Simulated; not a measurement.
# Nb4P4, PBE: a self-consistent calculation at fixed positions

Program: an electronic-structure code (development build), plane waves with its own PAW datasets. The cell is a slab in vacuum. It was generated, and needn't be a real material.

## Input

Lengths are in Å, energies in eV and positions fractional. Keys for the starting density, mixing and convergence are left out.

```yaml
crystal:
  lattice:
    - [3.420067, 0.0, 0.0]
    - [1.629602, -6.020657, 0.0]
    - [0.0, 0.0, 22.59449691]
  atoms:
    - { symbol: Nb, position: [0.945852, 0.12727, 0.48613571] }
    - { symbol: Nb, position: [0.914591, 0.322895, 0.6238022] }
    - { symbol: Nb, position: [0.735694, 0.506465, 0.3761978] }
    - { symbol: Nb, position: [0.729666, 0.67737, 0.5265479] }
    - { symbol: P, position: [0.469138, 0.080407, 0.41319996] }
    - { symbol: P, position: [0.455212, 0.165617, 0.555643] }
    - { symbol: P, position: [0.194633, 0.586127, 0.44690272] }
    - { symbol: P, position: [0.128896, 0.758289, 0.6023745] }
kpoints:
  mp_grid: { grid: [5, 3, 1], shift: [0.5, 0.0, 0.0] }
magnetization:
  spin_polarized: false
scf:
  occupations: { method: fermi_dirac, width: 0.0186 }
  lower_state_search: "off"
hamiltonian:
  pseudopotentials: { kind: paw }
  xc: pbe
efield:
  axis: 3
  dipole_correction: true
  amplitude: -0.136
basis:
  ecutwfc: 420
```

## Result

- Free energy: -21228.1884 eV per cell, -2653.5235 eV per atom (its zero depends on the PAW datasets)
- Energy extrapolated to zero smearing: -21228.1844 eV per cell
- Valence electrons: 72
- k-points at the start of the run: 8
- Spin: not polarised

Electrons near each atom are the smooth valence density's integral over a sphere (radii in Å: Nb 1.40, P 1.39). The spheres may overlap, only waves up to 11 Å⁻¹ are summed, and the values aren't ionic charges.

| Atom | Electrons |
|---|---|
| Nb 1 | 11.66 |
| Nb 2 | 11.16 |
| Nb 3 | 11.23 |
| Nb 4 | 11.44 |
| P 5 | 4.52 |
| P 6 | 5.04 |
| P 7 | 4.89 |
| P 8 | 4.48 |

Long-wave Fourier components of the smooth valence density, as its integral over the cell times exp(-iG·r), in electrons:

| h k l | d, Å | Re | Im |
|---|---|---|---|
| 0 0 1 | 22.595 | -61.1 | 1.52 |
| 0 0 2 | 11.297 | 34.9 | -2.36 |
| 0 0 3 | 7.532 | -8.05 | 2.36 |
| 0 1 0 | 6.021 | -10.3 | -6.54 |
| 0 1 1 | 5.818 | 9.52 | 7.19 |
| 0 1 -1 | 5.818 | 3.22 | 1.67 |
| 0 0 4 | 5.649 | -6.84 | -1.88 |
| 0 1 2 | 5.313 | -0.56 | -2.90 |
| 0 1 -2 | 5.313 | 6.19 | 3.85 |
| 0 1 3 | 4.703 | -11.3 | -3.72 |
| 0 1 -3 | 4.703 | -11.1 | -6.15 |
| 0 0 5 | 4.519 | 6.32 | 1.49 |
| 0 1 4 | 4.119 | 19.3 | 8.68 |
| 0 1 -4 | 4.119 | 8.26 | 3.69 |

This state isn't known to be the ground state.
